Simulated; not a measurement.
# Li4Zn4, a composed functional: a self-consistent calculation at fixed positions

Program: an electronic-structure code (development build), plane waves with its own PAW datasets. The cell is a slab in vacuum. It was generated, and needn't be a real material.

## Input

Lengths are in Å, energies in eV and positions fractional. Keys for the starting density, mixing and convergence are left out.

```yaml
crystal:
  lattice:
    - [4.448435, 0.0, 0.0]
    - [2.372191, 3.703242, 0.0]
    - [0.0, 0.0, 23.66845106]
  atoms:
    - { symbol: Li, position: [0.201085, 0.173363, 0.44792421] }
    - { symbol: Li, position: [0.566526, 0.497745, 0.59561081] }
    - { symbol: Li, position: [0.623647, 0.428857, 0.48630324] }
    - { symbol: Li, position: [0.864914, 0.75635, 0.64087215] }
    - { symbol: Zn, position: [0.53674, 0.567992, 0.35912785] }
    - { symbol: Zn, position: [0.875266, 0.838981, 0.51812283] }
    - { symbol: Zn, position: [0.881637, 0.899911, 0.40608141] }
    - { symbol: Zn, position: [0.229356, 0.124257, 0.55748645] }
kpoints:
  mp_grid: { grid: [5, 5, 1], shift: [0.0, 0.5, 0.0] }
magnetization:
  spin_polarized: false
scf:
  occupations: { method: cold, width: 0.0252 }
  lower_state_search: "off"
hamiltonian:
  pseudopotentials: { kind: paw }
  xc: { exchange: r2scan, correlation: pbe }
efield:
  axis: 3
  dipole_correction: true
  amplitude: 0.164
basis:
  ecutwfc: 500
```

## Result

- Free energy: -14119.0242 eV per cell, -1764.8780 eV per atom (its zero depends on the PAW datasets)
- Energy extrapolated to zero smearing: -14119.0245 eV per cell
- Valence electrons: 60
- k-points at the start of the run: 13
- Spin: not polarised

Electrons near each atom are the smooth valence density's integral over a sphere (radii in Å: Li 1.40, Zn 1.40). The spheres may overlap, only waves up to 11 Å⁻¹ are summed, and the values aren't ionic charges.

| Atom | Electrons |
|---|---|
| Li 1 | 2.74 |
| Li 2 | 2.69 |
| Li 3 | 2.83 |
| Li 4 | 2.37 |
| Zn 5 | 10.91 |
| Zn 6 | 11.27 |
| Zn 7 | 11.14 |
| Zn 8 | 11.22 |

Long-wave Fourier components of the smooth valence density, as its integral over the cell times exp(-iG·r), in electrons:

| h k l | d, Å | Re | Im |
|---|---|---|---|
| 0 0 1 | 23.669 | -50.5 | -7.57 |
| 0 0 2 | 11.834 | 27.9 | 8.64 |
| 0 0 3 | 7.889 | -4.94 | -1.52 |
| 0 0 4 | 5.917 | -7.66 | -9.65 |
| 0 0 5 | 4.734 | 7.78 | 18.2 |
| 0 0 6 | 3.945 | -1.15 | -20.0 |
| 1 1 0 | 3.880 | 2.39 | 3.59 |
| 1 1 1 | 3.829 | 1.28 | -13.1 |
| 1 1 -1 | 3.829 | -1.30 | 4.53 |
| 1 0 0 | 3.746 | 4.39 | 7.49 |
| 0 1 0 | 3.703 | 8.05 | 9.83 |
| 1 0 1 | 3.700 | -0.57 | -1.45 |
| 1 0 -1 | 3.700 | -11.8 | -9.85 |
| 1 1 2 | 3.687 | -9.51 | 17.9 |

This state isn't known to be the ground state.
